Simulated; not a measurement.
# Zr4S8Ga, r2SCAN: a self-consistent calculation at fixed positions

Program: an electronic-structure code (development build), plane waves with its own PAW datasets. The cell is a known structure type with other elements put in, then strained and with its atoms displaced. It was generated, and needn't be a real material.

## Input

Lengths are in Å, energies in eV and positions fractional. Keys for the starting density, mixing and convergence are left out.

```yaml
crystal:
  lattice:
    - [-0.069066, 4.884217, 4.568079]
    - [5.014147, -0.191786, 4.690799]
    - [4.754063, 4.746853, 0.068298]
  atoms:
    - { symbol: Zr, position: [0.400728, 0.394546, 0.391109] }
    - { symbol: Zr, position: [0.802575, 0.402346, 0.388235] }
    - { symbol: Zr, position: [0.396036, 0.40371, 0.797694] }
    - { symbol: Zr, position: [0.399209, 0.79086, 0.404094] }
    - { symbol: S, position: [0.633691, 0.640432, 0.626641] }
    - { symbol: S, position: [0.098708, 0.630398, 0.644224] }
    - { symbol: S, position: [0.637253, 0.636481, 0.08739] }
    - { symbol: S, position: [0.633418, 0.096623, 0.628076] }
    - { symbol: S, position: [0.136052, 0.138384, 0.129807] }
    - { symbol: S, position: [0.58821, 0.140156, 0.136514] }
    - { symbol: S, position: [0.140771, 0.140023, 0.591865] }
    - { symbol: S, position: [0.139779, 0.608309, 0.122856] }
    - { symbol: Ga, position: [0.004709, 0.00897, 0.995604] }
kpoints:
  mp_grid: { grid: [3, 3, 4], shift: [0.0, 0.5, 0.5] }
magnetization:
  spin_polarized: false
scf:
  occupations: { method: fermi_dirac }
  lower_state_search: "off"
hamiltonian:
  pseudopotentials: { kind: paw }
  xc: r2scan
basis:
  ecutwfc: 500
```

## Result

- Free energy: -27827.7064 eV per cell, -2140.5928 eV per atom (its zero depends on the PAW datasets)
- Energy extrapolated to zero smearing: -27827.6357 eV per cell
- Valence electrons: 109
- k-points at the start of the run: 18
- Spin: not polarised

Electrons near each atom are the smooth valence density's integral over a sphere (radii in Å: Zr 1.40, S 1.32, Ga 1.40). The spheres may overlap, only waves up to 11 Å⁻¹ are summed, and the values aren't ionic charges.

| Atom | Electrons |
|---|---|
| Zr 1 | 10.83 |
| Zr 2 | 10.77 |
| Zr 3 | 10.91 |
| Zr 4 | 10.88 |
| S 5 | 5.85 |
| S 6 | 5.89 |
| S 7 | 5.85 |
| S 8 | 5.75 |
| S 9 | 5.67 |
| S 10 | 5.60 |
| S 11 | 5.67 |
| S 12 | 5.59 |
| Ga 13 | 12.50 |

Long-wave Fourier components of the smooth valence density, as its integral over the cell times exp(-iG·r), in electrons:

| h k l | d, Å | Re | Im |
|---|---|---|---|
| 0 1 0 | 5.758 | -9.57 | -8.20 |
| 1 0 0 | 5.561 | -8.98 | -8.74 |
| 1 1 1 | 5.476 | -8.18 | 6.26 |
| 0 0 1 | 5.369 | -7.83 | -7.63 |
| 0 1 1 | 4.907 | 16.2 | 0.10 |
| 1 0 1 | 4.903 | 19.3 | 0.26 |
| 1 1 0 | 4.592 | 17.1 | -0.59 |
| 1 -1 0 | 3.590 | 13.3 | 0.52 |
| 1 2 1 | 3.421 | 12.6 | -2.24 |
| 0 1 -1 | 3.368 | 12.9 | -1.09 |
| 1 1 2 | 3.358 | 12.1 | -0.88 |
| 2 1 1 | 3.336 | 12.2 | -1.16 |
| 1 0 -1 | 3.289 | 12.2 | -0.92 |
| 0 2 1 | 3.033 | 14.6 | -7.42 |

This state isn't known to be the ground state.
